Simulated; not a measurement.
# Fe2O2, PBE: a self-consistent calculation at fixed positions

Program: an electronic-structure code (development build), plane waves with its own PAW datasets. The cell is a known structure type with other elements put in, at an estimated volume. It was generated, and needn't be a real material.

## Input

Lengths are in Å, energies in eV and positions fractional. Keys for the starting density, mixing and convergence are left out.

```yaml
crystal:
  lattice:
    - [4.39198155, 2.19599077, 2.19599077]
    - [2.19599077, 4.39198155, 2.19599077]
    - [2.19599077, 2.19599077, 4.39198155]
  atoms:
    - { symbol: Fe, position: [0.0, 0.0, 0.0], spin: 4.0 }
    - { symbol: Fe, position: [0.5, 0.5, 0.5], spin: 4.0 }
    - { symbol: O, position: [0.25, 0.25, 0.25] }
    - { symbol: O, position: [0.75, 0.75, 0.75] }
kpoints:
  mp_grid: { grid: [7, 7, 7], shift: [0.0, 0.0, 0.0] }
magnetization:
  spin_polarized: true
scf:
  occupations: { method: fermi_dirac }
hamiltonian:
  pseudopotentials: { kind: paw }
  xc: pbe
basis:
  ecutwfc: 420
```

## Result

- Free energy: -10094.2118 eV per cell, -2523.5529 eV per atom (its zero depends on the PAW datasets)
- Energy extrapolated to zero smearing: -10094.1615 eV per cell
- Valence electrons: 44
- k-points at the start of the run: 44
- Spin: collinear
- Total spin moment of the cell: about 8.0 μB

Electrons near each atom are the smooth valence density's integral over a sphere (radii in Å: Fe 1.40, O 0.95). The spheres may overlap, only waves up to 11 Å⁻¹ are summed, and the values aren't ionic charges. The spin moments are the program's own, from other spheres that don't overlap.

| Atom | Electrons | Spin moment, μB |
|---|---|---|
| Fe 1 | 15.35 | 3.47 |
| Fe 2 | 15.35 | 3.47 |
| O 3 | 5.65 | 0.31 |
| O 4 | 5.65 | 0.31 |

Long-wave Fourier components of the smooth valence density, as its integral over the cell times exp(-iG·r), in electrons:

| h k l | d, Å | Re | Im |
|---|---|---|---|
| 0 1 1 | 2.536 | 12.6 | 0.00 |
| 1 0 1 | 2.536 | 12.6 | 0.00 |
| 1 1 0 | 2.536 | 12.6 | 0.00 |
| 2 2 2 | 2.536 | 12.6 | 0.00 |
| 1 1 2 | 2.196 | 25.1 | 0.00 |
| 2 1 1 | 2.196 | 25.1 | 0.00 |
| 1 2 1 | 2.196 | 25.1 | 0.00 |
| 1 0 -1 | 1.553 | 16.5 | 0.00 |
| 0 1 -1 | 1.553 | 16.5 | 0.00 |
| 1 -1 0 | 1.553 | 16.5 | 0.00 |
| 3 2 3 | 1.553 | 16.5 | 0.00 |
| 2 3 3 | 1.553 | 16.5 | 0.00 |
| 3 3 2 | 1.553 | 16.5 | 0.00 |
| 0 0 2 | 1.324 | 7.22 | 0.00 |

This state isn't known to be the ground state.
